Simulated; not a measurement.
# Cs2O4H6, a composed functional: a self-consistent calculation at fixed positions

Program: an electronic-structure code (development build), plane waves with its own PAW datasets. The cell is strained, with displaced atoms. It was generated, and needn't be a real material.

## Input

Lengths are in Å, energies in eV and positions fractional. Keys for the starting density, mixing and convergence are left out.

```yaml
crystal:
  lattice:
    - [0.017034, 4.536319, -0.024974]
    - [4.422375, 0.017034, 0.026972]
    - [2.172097, 2.320757, -7.785489]
  atoms:
    - { symbol: Cs, position: [0.911097, 0.137025, 0.734822] }
    - { symbol: Cs, position: [0.100855, 0.888024, 0.240396] }
    - { symbol: O, position: [0.674366, 0.437731, 0.105721] }
    - { symbol: O, position: [0.445896, 0.715231, 0.582961] }
    - { symbol: O, position: [0.306543, 0.579914, 0.885819] }
    - { symbol: O, position: [0.531605, 0.317784, 0.429012] }
    - { symbol: H, position: [0.641215, 0.383676, 0.240462] }
    - { symbol: H, position: [0.369151, 0.585744, 0.764064] }
    - { symbol: H, position: [0.500339, 0.49569, 0.01714] }
    - { symbol: H, position: [0.517897, 0.998282, 0.50732] }
    - { symbol: H, position: [0.006965, 0.536408, 0.001876] }
    - { symbol: H, position: [0.489961, 0.513324, 0.492361] }
kpoints:
  mp_grid: { grid: [4, 4, 3], shift: [0.5, 0.0, 0.0] }
magnetization:
  spin_polarized: false
scf:
  occupations: { method: fermi_dirac }
  lower_state_search: "off"
hamiltonian:
  pseudopotentials: { kind: paw }
  xc: { exchange: r2scan, correlation: pbesol }
basis:
  ecutwfc: 500
```

## Result

- Free energy: -13769.7321 eV per cell, -1147.4777 eV per atom (its zero depends on the PAW datasets)
- Energy extrapolated to zero smearing: -13769.7321 eV per cell
- Valence electrons: 48
- k-points at the start of the run: 24
- Spin: not polarised

Electrons near each atom are the smooth valence density's integral over a sphere (radii in Å: Cs 1.40, O 0.95, H 0.66). The spheres may overlap, only waves up to 11 Å⁻¹ are summed, and the values aren't ionic charges.

| Atom | Electrons |
|---|---|
| Cs 1 | 6.69 |
| Cs 2 | 6.69 |
| O 3 | 5.83 |
| O 4 | 5.78 |
| O 5 | 5.84 |
| O 6 | 5.81 |
| H 7 | 0.87 |
| H 8 | 1.08 |
| H 9 | 0.62 |
| H 10 | 0.67 |
| H 11 | 0.51 |
| H 12 | 0.88 |

Long-wave Fourier components of the smooth valence density, as its integral over the cell times exp(-iG·r), in electrons:

| h k l | d, Å | Re | Im |
|---|---|---|---|
| 0 0 1 | 7.786 | -1.69 | 0.58 |
| 1 0 1 | 4.368 | 10.0 | 0.33 |
| 1 0 0 | 4.342 | -8.66 | -1.31 |
| 0 1 0 | 4.268 | -8.29 | 0.44 |
| 0 1 1 | 4.240 | -7.34 | 0.68 |
| 0 0 2 | 3.893 | 0.32 | -1.79 |
| 1 0 2 | 3.435 | -5.89 | 0.25 |
| 1 0 -1 | 3.397 | 2.74 | -0.12 |
| 0 1 -1 | 3.387 | -2.62 | 0.65 |
| 0 1 2 | 3.346 | -5.49 | -1.28 |
| 1 1 1 | 3.179 | 1.56 | 0.11 |
| 1 -1 0 | 3.154 | 1.51 | 0.14 |
| 1 1 0 | 2.944 | 18.5 | -0.59 |
| 1 1 2 | 2.942 | -14.4 | 0.02 |

This state isn't known to be the ground state.
